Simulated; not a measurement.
# Na8S8C8N8, a composed functional: a self-consistent calculation at fixed positions

Program: an electronic-structure code (development build), plane waves with its own PAW datasets. The cell is disordered. It was generated, and needn't be a real material.

## Input

Lengths are in Å, energies in eV and positions fractional. Keys for the starting density, mixing and convergence are left out.

```yaml
crystal:
  lattice:
    - [8.533912, -2.207102, -0.639641]
    - [-1.183854, 9.148365, -0.676717]
    - [0.551043, 1.164925, 8.942368]
  atoms:
    - { symbol: Na, position: [0.806114, 0.240066, 0.718088] }
    - { symbol: Na, position: [0.539215, 0.594961, 0.343065] }
    - { symbol: Na, position: [0.578687, 0.657921, 0.950802] }
    - { symbol: Na, position: [0.532434, 0.131409, 0.40276] }
    - { symbol: Na, position: [0.798639, 0.311768, 0.102764] }
    - { symbol: Na, position: [0.176285, 0.124452, 0.714255] }
    - { symbol: Na, position: [0.33528, 0.819492, 0.144595] }
    - { symbol: Na, position: [0.053021, 0.856739, 0.397303] }
    - { symbol: S, position: [0.139852, 0.54256, 0.90218] }
    - { symbol: S, position: [0.554396, 0.897472, 0.661649] }
    - { symbol: S, position: [0.048113, 0.885067, 0.975371] }
    - { symbol: S, position: [0.038072, 0.733148, 0.725722] }
    - { symbol: S, position: [0.830905, 0.516184, 0.491938] }
    - { symbol: S, position: [0.736134, 0.718352, 0.638327] }
    - { symbol: S, position: [0.117699, 0.125361, 0.157449] }
    - { symbol: S, position: [0.021649, 0.325251, 0.391275] }
    - { symbol: C, position: [0.876602, 0.642114, 0.101179] }
    - { symbol: C, position: [0.671521, 0.977619, 0.051773] }
    - { symbol: C, position: [0.807256, 0.524955, 0.847525] }
    - { symbol: C, position: [0.815222, 0.045687, 0.27605] }
    - { symbol: C, position: [0.467252, 0.09715, 0.897597] }
    - { symbol: C, position: [0.13949, 0.595032, 0.544905] }
    - { symbol: C, position: [0.886073, 0.043422, 0.518107] }
    - { symbol: C, position: [0.243715, 0.217769, 0.402764] }
    - { symbol: "N", position: [0.412927, 0.270426, 0.151118] }
    - { symbol: "N", position: [0.831879, 0.854971, 0.147852] }
    - { symbol: "N", position: [0.325101, 0.35053, 0.941372] }
    - { symbol: "N", position: [0.040105, 0.572256, 0.263877] }
    - { symbol: "N", position: [0.055624, 0.261785, 0.942408] }
    - { symbol: "N", position: [0.34234, 0.601945, 0.706815] }
    - { symbol: "N", position: [0.44909, 0.368357, 0.585041] }
    - { symbol: "N", position: [0.546762, 0.352234, 0.833684] }
kpoints:
  mp_grid: { grid: [3, 2, 2], shift: [0.0, 0.5, 0.0] }
magnetization:
  spin_polarized: false
scf:
  occupations: { method: fermi_dirac }
  lower_state_search: "off"
hamiltonian:
  pseudopotentials: { kind: paw }
  xc: { exchange: { slater: 0.71, rpw86: 0.29 }, correlation: pbe }
basis:
  ecutwfc: 420
```

## Result

- Free energy: -23553.2190 eV per cell, -736.0381 eV per atom (its zero depends on the PAW datasets)
- Energy extrapolated to zero smearing: -23552.8516 eV per cell
- Valence electrons: 192
- k-points at the start of the run: 6
- Spin: not polarised

Electrons near each atom are the smooth valence density's integral over a sphere (radii in Å: Na 1.40, S 1.32, C 1.06, N 1.02). The spheres may overlap, only waves up to 11 Å⁻¹ are summed, and the values aren't ionic charges.

| Atom | Electrons |
|---|---|
| Na 1 | 8.15 |
| Na 2 | 8.09 |
| Na 3 | 8.16 |
| Na 4 | 8.12 |
| Na 5 | 8.16 |
| Na 6 | 8.15 |
| Na 7 | 8.13 |
| Na 8 | 8.17 |
| S 9 | 4.77 |
| S 10 | 4.84 |
| S 11 | 4.87 |
| S 12 | 4.90 |
| S 13 | 4.86 |
| S 14 | 4.83 |
| S 15 | 4.76 |
| S 16 | 4.80 |
| C 17 | 2.94 |
| C 18 | 2.93 |
| C 19 | 2.93 |
| C 20 | 2.97 |
| C 21 | 2.85 |
| C 22 | 2.89 |
| C 23 | 2.95 |
| C 24 | 2.95 |
| N 25 | 4.13 |
| N 26 | 4.21 |
| N 27 | 4.07 |
| N 28 | 4.17 |
| N 29 | 4.18 |
| N 30 | 4.09 |
| N 31 | 4.09 |
| N 32 | 4.12 |

Long-wave Fourier components of the smooth valence density, as its integral over the cell times exp(-iG·r), in electrons:

| h k l | d, Å | Re | Im |
|---|---|---|---|
| 0 0 1 | 9.021 | 5.88 | 0.06 |
| 0 1 0 | 8.605 | -5.78 | -5.32 |
| 1 0 0 | 8.223 | 8.04 | 5.12 |
| 1 -1 0 | 7.452 | 8.04 | -7.23 |
| 0 1 1 | 6.332 | 1.92 | -8.79 |
| 1 0 -1 | 6.169 | -4.01 | 3.21 |
| 0 1 -1 | 6.126 | -6.94 | 9.44 |
| 1 0 1 | 5.989 | -1.35 | -5.29 |
| 1 -1 -1 | 5.909 | 2.71 | 1.09 |
| 1 -1 1 | 5.594 | -1.98 | 7.59 |
| 1 1 0 | 5.091 | 3.76 | -1.07 |
| 1 -2 0 | 4.553 | 0.85 | -4.60 |
| 0 0 2 | 4.510 | -0.47 | 0.25 |
| 1 1 1 | 4.436 | 1.88 | -10.0 |

This state isn't known to be the ground state.
